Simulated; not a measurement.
# As8Be6, r2SCAN: a self-consistent calculation at fixed positions

Program: an electronic-structure code (development build), plane waves with its own PAW datasets. The cell is a known structure type with other elements put in, at an estimated volume. It was generated, and needn't be a real material.

## Input

Lengths are in Å, energies in eV and positions fractional. Keys for the starting density, mixing and convergence are left out.

```yaml
crystal:
  lattice:
    - [-3.760504, 3.760504, 3.760504]
    - [3.760504, -3.760504, 3.760504]
    - [3.760504, 3.760504, -3.760504]
  atoms:
    - { symbol: As, position: [0.166, 0.166, 0.166] }
    - { symbol: As, position: [0.834, 0.5, 0.0] }
    - { symbol: As, position: [0.5, 0.0, 0.334] }
    - { symbol: As, position: [0.0, 0.834, 0.5] }
    - { symbol: As, position: [0.334, 0.5, 0.0] }
    - { symbol: As, position: [0.666, 0.666, 0.666] }
    - { symbol: As, position: [0.0, 0.334, 0.5] }
    - { symbol: As, position: [0.5, 0.0, 0.834] }
    - { symbol: Be, position: [0.25, 0.625, 0.375] }
    - { symbol: Be, position: [0.375, 0.25, 0.625] }
    - { symbol: Be, position: [0.75, 0.875, 0.125] }
    - { symbol: Be, position: [0.125, 0.75, 0.875] }
    - { symbol: Be, position: [0.625, 0.375, 0.25] }
    - { symbol: Be, position: [0.875, 0.125, 0.75] }
kpoints:
  mp_grid: { grid: [4, 4, 4], shift: [0.5, 0.5, 0.5] }
magnetization:
  spin_polarized: false
scf:
  occupations: { method: fermi_dirac, width: 0.1223 }
  lower_state_search: "off"
hamiltonian:
  pseudopotentials: { kind: paw }
  xc: r2scan
basis:
  ecutwfc: 500
```

## Result

- Free energy: -39468.2256 eV per cell, -2819.1590 eV per atom (its zero depends on the PAW datasets)
- Energy extrapolated to zero smearing: -39468.0752 eV per cell
- Valence electrons: 132
- k-points at the start of the run: 6
- Spin: not polarised

Electrons near each atom are the smooth valence density's integral over a sphere (radii in Å: As 1.40, Be 1.31). The spheres may overlap, only waves up to 11 Å⁻¹ are summed, and the values aren't ionic charges.

| Atom | Electrons |
|---|---|
| As 1 | 14.02 |
| As 2 | 14.02 |
| As 3 | 14.02 |
| As 4 | 14.02 |
| As 5 | 14.02 |
| As 6 | 14.02 |
| As 7 | 14.02 |
| As 8 | 14.02 |
| Be 9 | 1.68 |
| Be 10 | 1.68 |
| Be 11 | 1.68 |
| Be 12 | 1.68 |
| Be 13 | 1.68 |
| Be 14 | 1.68 |

Long-wave Fourier components of the smooth valence density, as its integral over the cell times exp(-iG·r), in electrons:

| h k l | d, Å | Re | Im |
|---|---|---|---|
| 0 1 1 | 3.070 | -29.3 | -16.2 |
| 0 1 -2 | 3.070 | -29.3 | -16.2 |
| 0 2 -1 | 3.070 | 29.3 | -16.2 |
| 1 0 1 | 3.070 | -29.3 | -16.2 |
| 1 0 -2 | 3.070 | 29.3 | 16.2 |
| 1 1 0 | 3.070 | -29.3 | -16.2 |
| 1 1 -2 | 3.070 | 29.3 | 16.2 |
| 1 -2 0 | 3.070 | -29.3 | -16.2 |
| 1 -2 1 | 3.070 | 29.3 | 16.2 |
| 2 0 -1 | 3.070 | -29.3 | 16.2 |
| 2 -1 0 | 3.070 | 29.3 | -16.2 |
| 2 -1 -1 | 3.070 | 29.3 | -16.2 |
| 0 0 2 | 2.659 | 18.1 | 0.00 |
| 0 2 0 | 2.659 | 18.1 | 0.00 |

This state isn't known to be the ground state.
